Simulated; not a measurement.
# ClBi2SrO4, LDA: a self-consistent calculation at fixed positions

Program: an electronic-structure code (development build), plane waves with its own PAW datasets. The cell is a known structure type with other elements put in, then strained and with its atoms displaced. It was generated, and needn't be a real material.

## Input

Lengths are in Å, energies in eV and positions fractional. Keys for the starting density, mixing and convergence are left out.

```yaml
crystal:
  lattice:
    - [4.035432, 0.149606, 0.12647]
    - [0.149606, 3.83633, 0.017491]
    - [0.297566, 0.041155, 8.645741]
  atoms:
    - { symbol: Cl, position: [0.003002, 0.006643, 0.503885] }
    - { symbol: Bi, position: [0.516664, 0.48121, 0.73651] }
    - { symbol: Bi, position: [0.498169, 0.488199, 0.281693] }
    - { symbol: Sr, position: [0.008137, 0.001871, 0.991358] }
    - { symbol: O, position: [0.496741, 0.029085, 0.860508] }
    - { symbol: O, position: [0.949685, 0.502487, 0.843073] }
    - { symbol: O, position: [0.514395, 0.981554, 0.144194] }
    - { symbol: O, position: [0.013166, 0.493587, 0.153862] }
kpoints:
  mp_grid: { grid: [5, 5, 2], shift: [0.0, 0.5, 0.0] }
magnetization:
  spin_polarized: false
scf:
  occupations: { method: fermi_dirac, width: 0.0119 }
  lower_state_search: "off"
hamiltonian:
  pseudopotentials: { kind: paw }
  xc: lda
basis:
  ecutwfc: 420
```

## Result

- Free energy: -30882.1849 eV per cell, -3860.2731 eV per atom (its zero depends on the PAW datasets)
- Energy extrapolated to zero smearing: -30882.1821 eV per cell
- Valence electrons: 71
- k-points at the start of the run: 26
- Spin: not polarised

Electrons near each atom are the smooth valence density's integral over a sphere (radii in Å: Cl 1.28, Bi 1.40, Sr 1.40, O 0.95). The spheres may overlap, only waves up to 11 Å⁻¹ are summed, and the values aren't ionic charges.

| Atom | Electrons |
|---|---|
| Cl 1 | 6.13 |
| Bi 2 | 12.92 |
| Bi 3 | 12.67 |
| Sr 4 | 8.50 |
| O 5 | 5.69 |
| O 6 | 5.68 |
| O 7 | 5.57 |
| O 8 | 5.57 |

Long-wave Fourier components of the smooth valence density, as its integral over the cell times exp(-iG·r), in electrons:

| h k l | d, Å | Re | Im |
|---|---|---|---|
| 0 0 1 | 8.632 | 12.5 | 0.82 |
| 0 0 2 | 4.316 | -14.5 | 2.75 |
| 1 0 0 | 4.020 | -8.89 | 2.05 |
| 0 1 0 | 3.828 | -8.59 | -2.57 |
| 1 0 1 | 3.739 | 1.12 | 0.85 |
| 1 0 -1 | 3.557 | 5.50 | 0.34 |
| 0 1 1 | 3.507 | 5.93 | 0.13 |
| 0 1 -1 | 3.492 | 3.33 | -0.06 |
| 1 0 2 | 3.042 | 21.0 | -3.22 |
| 1 1 0 | 2.883 | 5.50 | -0.26 |
| 0 0 3 | 2.877 | -8.95 | 0.01 |
| 0 1 2 | 2.872 | 24.5 | 0.01 |
| 0 1 -2 | 2.856 | 22.0 | 2.42 |
| 1 0 -2 | 2.850 | 21.4 | 0.18 |

This state isn't known to be the ground state.
